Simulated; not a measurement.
# Nb3Pt4Si4, PBE: a self-consistent calculation at fixed positions

Program: an electronic-structure code (development build), plane waves with its own PAW datasets. The cell is a crystal's, with a point defect. It was generated, and needn't be a real material.

## Input

Lengths are in Å, energies in eV and positions fractional. Keys for the starting density, mixing and convergence are left out.

```yaml
crystal:
  lattice:
    - [6.528463, 0.077995, 0.043554]
    - [0.046437, 3.857161, 0.045083]
    - [0.049974, 0.086883, 7.253709]
  atoms:
    - { symbol: Nb, position: [0.045405, 0.251472, 0.146834] }
    - { symbol: Nb, position: [0.504329, 0.285126, 0.315666] }
    - { symbol: Nb, position: [0.975847, 0.754886, 0.826666] }
    - { symbol: Pt, position: [0.155756, 0.317403, 0.566599] }
    - { symbol: Pt, position: [0.370261, 0.723591, 0.100995] }
    - { symbol: Pt, position: [0.636334, 0.277969, 0.926808] }
    - { symbol: Pt, position: [0.866531, 0.78224, 0.445482] }
    - { symbol: Si, position: [0.791087, 0.233632, 0.641082] }
    - { symbol: Si, position: [0.740354, 0.716311, 0.115309] }
    - { symbol: Si, position: [0.237111, 0.304871, 0.828806] }
    - { symbol: Si, position: [0.243023, 0.783905, 0.360524] }
kpoints:
  mp_grid: { grid: [3, 5, 3], shift: [0.5, 0.5, 0.5] }
magnetization:
  spin_polarized: false
scf:
  occupations: { method: fermi_dirac, width: 0.0654 }
  lower_state_search: "off"
hamiltonian:
  pseudopotentials: { kind: paw }
  xc: pbe
basis:
  ecutwfc: 420
```

## Result

- Free energy: -66294.7027 eV per cell, -6026.7912 eV per atom (its zero depends on the PAW datasets)
- Energy extrapolated to zero smearing: -66294.6544 eV per cell
- Valence electrons: 127
- k-points at the start of the run: 23
- Spin: not polarised

Electrons near each atom are the smooth valence density's integral over a sphere (radii in Å: Nb 1.40, Pt 1.40, Si 1.40). The spheres may overlap, only waves up to 11 Å⁻¹ are summed, and the values aren't ionic charges.

| Atom | Electrons |
|---|---|
| Nb 1 | 11.33 |
| Nb 2 | 11.44 |
| Nb 3 | 11.53 |
| Pt 4 | 17.61 |
| Pt 5 | 17.58 |
| Pt 6 | 17.25 |
| Pt 7 | 17.22 |
| Si 8 | 4.00 |
| Si 9 | 4.00 |
| Si 10 | 4.51 |
| Si 11 | 4.55 |

Long-wave Fourier components of the smooth valence density, as its integral over the cell times exp(-iG·r), in electrons:

| h k l | d, Å | Re | Im |
|---|---|---|---|
| 0 0 1 | 7.252 | 4.94 | -9.95 |
| 1 0 0 | 6.527 | 9.69 | -2.18 |
| 1 0 1 | 4.883 | -25.5 | 14.4 |
| 1 0 -1 | 4.820 | -13.7 | -10.6 |
| 0 1 0 | 3.856 | -9.35 | -7.26 |
| 0 0 2 | 3.626 | 15.7 | 1.10 |
| 0 1 1 | 3.438 | 4.04 | -1.05 |
| 0 1 -1 | 3.372 | -6.60 | 1.21 |
| 1 1 0 | 3.355 | 0.07 | 14.1 |
| 1 -1 0 | 3.286 | 6.67 | -2.57 |
| 2 0 0 | 3.263 | 7.44 | -1.08 |
| 1 0 2 | 3.187 | -23.2 | -0.75 |
| 1 0 -2 | 3.152 | 27.7 | 8.11 |
| 1 1 1 | 3.077 | 18.9 | -14.4 |

This state isn't known to be the ground state.
